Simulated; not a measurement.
# Pd3Nd, r2SCAN: a self-consistent calculation at fixed positions

Program: an electronic-structure code (development build), plane waves with its own PAW datasets. The cell is a known structure type with other elements put in, then strained and with its atoms displaced. It was generated, and needn't be a real material.

## Input

Lengths are in Å, energies in eV and positions fractional. Keys for the starting density, mixing and convergence are left out.

```yaml
crystal:
  lattice:
    - [4.290086, -0.084587, 0.068685]
    - [-0.084587, 4.230055, 0.081778]
    - [0.068685, 0.081778, 4.259403]
  atoms:
    - { symbol: Pd, position: [0.020663, 0.46854, 0.468924] }
    - { symbol: Pd, position: [0.506569, 0.019706, 0.499828] }
    - { symbol: Pd, position: [0.524643, 0.56539, 0.990839] }
    - { symbol: Nd, position: [0.977463, 0.989608, 0.029874] }
kpoints:
  mp_grid: { grid: [4, 4, 4], shift: [0.5, 0.5, 0.0] }
magnetization:
  spin_polarized: false
scf:
  occupations: { method: gaussian, width: 0.2334 }
  lower_state_search: standard
hamiltonian:
  pseudopotentials: { kind: paw }
  xc: r2scan
basis:
  ecutwfc: 500
```

## Result

- Free energy: -28302.3149 eV per cell, -7075.5787 eV per atom (its zero depends on the PAW datasets)
- Energy extrapolated to zero smearing: -28302.1303 eV per cell
- Valence electrons: 68
- k-points at the start of the run: 32
- Spin: not polarised

Electrons near each atom are the smooth valence density's integral over a sphere (radii in Å: Pd 1.40, Nd 1.40). The spheres may overlap, only waves up to 11 Å⁻¹ are summed, and the values aren't ionic charges.

| Atom | Electrons |
|---|---|
| Pd 1 | 17.27 |
| Pd 2 | 17.26 |
| Pd 3 | 17.28 |
| Nd 4 | 11.64 |

Long-wave Fourier components of the smooth valence density, as its integral over the cell times exp(-iG·r), in electrons:

| h k l | d, Å | Re | Im |
|---|---|---|---|
| 1 0 0 | 4.286 | -5.25 | 2.29 |
| 0 0 1 | 4.255 | -5.14 | -3.73 |
| 0 1 0 | 4.225 | -3.88 | 1.76 |
| 1 -1 0 | 3.072 | -4.93 | 6.40 |
| 1 0 1 | 3.071 | -5.11 | -0.42 |
| 0 1 1 | 3.059 | -5.31 | 9.33 |
| 1 0 -1 | 2.971 | -4.63 | 7.78 |
| 1 1 0 | 2.950 | -6.93 | -3.79 |
| 0 1 -1 | 2.941 | -3.99 | 8.28 |
| 1 -1 -1 | 2.496 | 32.7 | -0.90 |
| 1 -1 1 | 2.485 | 33.7 | 2.01 |
| 1 1 1 | 2.483 | 32.5 | -3.72 |
| 1 1 -1 | 2.369 | 30.0 | -6.43 |
| 2 0 0 | 2.143 | 27.4 | -4.27 |

This state isn't known to be the ground state.
